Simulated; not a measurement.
# GdPd, r2SCAN: a self-consistent calculation at fixed positions

Program: an electronic-structure code (development build), plane waves with its own PAW datasets. The cell is a known structure type with other elements put in, at an estimated volume. It was generated, and needn't be a real material.

## Input

Lengths are in Å, energies in eV and positions fractional. Keys for the starting density, mixing and convergence are left out.

```yaml
crystal:
  lattice:
    - [3.477897, 0.0, 0.0]
    - [0.0, 3.477897, 0.0]
    - [0.0, 0.0, 3.477897]
  atoms:
    - { symbol: Gd, position: [0.0, 0.0, 0.0] }
    - { symbol: Pd, position: [0.5, 0.5, 0.5] }
kpoints:
  mp_grid: { grid: [5, 5, 5], shift: [0.0, 0.0, 0.0] }
magnetization:
  spin_polarized: false
scf:
  occupations: { method: tetrahedron }
hamiltonian:
  pseudopotentials: { kind: paw }
  xc: r2scan
basis:
  ecutwfc: 500
```

## Result

- Free energy: -16325.5453 eV per cell, -8162.7727 eV per atom (its zero depends on the PAW datasets)
- Valence electrons: 36
- k-points at the start of the run: 63 (the crystal's symmetry wasn't imposed)
- Spin: not polarised

Electrons near each atom are the smooth valence density's integral over a sphere (radii in Å: Gd 1.40, Pd 1.40). The spheres may overlap, only waves up to 11 Å⁻¹ are summed, and the values aren't ionic charges.

| Atom | Electrons |
|---|---|
| Gd 1 | 15.97 |
| Pd 2 | 17.38 |

Long-wave Fourier components of the smooth valence density, as the integral over the cell of the density times exp(-iG·r), in electrons:

| h k l | d, Å | Re | Im |
|---|---|---|---|
| 0 0 1 | 3.478 | -1.19 | 0.00 |
| 0 1 0 | 3.478 | -1.19 | 0.00 |
| 1 0 0 | 3.478 | -1.19 | 0.00 |
| 0 1 1 | 2.459 | 18.4 | 0.00 |
| 0 1 -1 | 2.459 | 18.4 | 0.00 |
| 1 0 1 | 2.459 | 18.4 | 0.00 |
| 1 0 -1 | 2.459 | 18.4 | 0.00 |
| 1 1 0 | 2.459 | 18.4 | 0.00 |
| 1 -1 0 | 2.459 | 18.4 | 0.00 |
| 1 1 1 | 2.008 | -0.64 | 0.00 |
| 1 1 -1 | 2.008 | -0.64 | 0.00 |
| 1 -1 1 | 2.008 | -0.64 | 0.00 |
| 1 -1 -1 | 2.008 | -0.64 | 0.00 |
| 0 0 2 | 1.739 | 11.0 | 0.00 |

This state isn't known to be the ground state. Spin polarisation was switched off, and a magnetic state may lie much lower.
